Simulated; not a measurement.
# Fe12Ga4, a composed functional: a self-consistent calculation at fixed positions

Program: an electronic-structure code (development build), plane waves with its own PAW datasets. The cell is a known structure type with other elements put in, then strained and with its atoms displaced. It was generated, and needn't be a real material.

## Input

Lengths are in Å, energies in eV and positions fractional. Keys for the starting density, mixing and convergence are left out.

```yaml
crystal:
  lattice:
    - [5.486833, 0.196588, -0.016429]
    - [0.260508, 7.329168, -0.25598]
    - [-0.014585, -0.171493, 5.125354]
  atoms:
    - { symbol: Fe, position: [0.192705, 0.058814, 0.346101] }
    - { symbol: Fe, position: [0.372123, 0.902484, 0.802174] }
    - { symbol: Fe, position: [0.687115, 0.428879, 0.151464] }
    - { symbol: Fe, position: [0.800941, 0.560559, 0.631768] }
    - { symbol: Fe, position: [0.804287, 0.947908, 0.707313] }
    - { symbol: Fe, position: [0.688017, 0.062295, 0.199136] }
    - { symbol: Fe, position: [0.308272, 0.578793, 0.846695] }
    - { symbol: Fe, position: [0.163854, 0.431409, 0.344497] }
    - { symbol: Fe, position: [0.971822, 0.237803, 0.822727] }
    - { symbol: Fe, position: [0.466872, 0.777441, 0.401892] }
    - { symbol: Fe, position: [0.551622, 0.255973, 0.636031] }
    - { symbol: Fe, position: [0.929603, 0.766172, 0.180316] }
    - { symbol: Ga, position: [0.885877, 0.252177, 0.423273] }
    - { symbol: Ga, position: [0.624587, 0.733949, 0.937221] }
    - { symbol: Ga, position: [0.385043, 0.256519, 0.013092] }
    - { symbol: Ga, position: [0.123464, 0.786402, 0.566924] }
kpoints:
  mp_grid: { grid: [4, 3, 4], shift: [0.0, 0.5, 0.5] }
magnetization:
  spin_polarized: false
scf:
  occupations: { method: fermi_dirac }
  lower_state_search: "off"
hamiltonian:
  pseudopotentials: { kind: paw }
  xc: { exchange: { rpbe: 0.37, b88: 0.63 }, correlation: lda }
basis:
  ecutwfc: 420
```

## Result

- Free energy: -69458.9846 eV per cell, -4341.1865 eV per atom (its zero depends on the PAW datasets)
- Energy extrapolated to zero smearing: -69458.3021 eV per cell
- Valence electrons: 244
- k-points at the start of the run: 24
- Spin: not polarised

Electrons near each atom are the smooth valence density's integral over a sphere (radii in Å: Fe 1.40, Ga 1.40). The spheres may overlap, only waves up to 11 Å⁻¹ are summed, and the values aren't ionic charges.

| Atom | Electrons |
|---|---|
| Fe 1 | 15.82 |
| Fe 2 | 16.64 |
| Fe 3 | 15.86 |
| Fe 4 | 15.86 |
| Fe 5 | 16.00 |
| Fe 6 | 15.98 |
| Fe 7 | 15.79 |
| Fe 8 | 15.75 |
| Fe 9 | 15.86 |
| Fe 10 | 16.02 |
| Fe 11 | 16.01 |
| Fe 12 | 15.88 |
| Ga 13 | 13.77 |
| Ga 14 | 13.76 |
| Ga 15 | 12.82 |
| Ga 16 | 13.59 |

Long-wave Fourier components of the smooth valence density, as its integral over the cell times exp(-iG·r), in electrons:

| h k l | d, Å | Re | Im |
|---|---|---|---|
| 0 1 0 | 7.303 | 5.60 | 1.65 |
| 1 0 0 | 5.476 | -4.76 | 14.5 |
| 0 0 1 | 5.116 | -11.2 | 5.91 |
| 1 1 0 | 4.539 | 5.20 | -6.51 |
| 0 1 -1 | 4.331 | 5.37 | -0.84 |
| 1 -1 0 | 4.239 | -8.71 | 6.72 |
| 0 1 1 | 4.062 | -16.3 | -0.18 |
| 1 0 -1 | 3.743 | -19.9 | 15.2 |
| 1 0 1 | 3.735 | -18.1 | -3.88 |
| 0 2 0 | 3.651 | -23.5 | 11.8 |
| 1 1 -1 | 3.472 | -11.5 | 1.21 |
| 1 -1 1 | 3.327 | 9.45 | -0.16 |
| 1 1 1 | 3.323 | -3.33 | 19.7 |
| 1 -1 -1 | 3.205 | 25.6 | 10.2 |

This state isn't known to be the ground state.
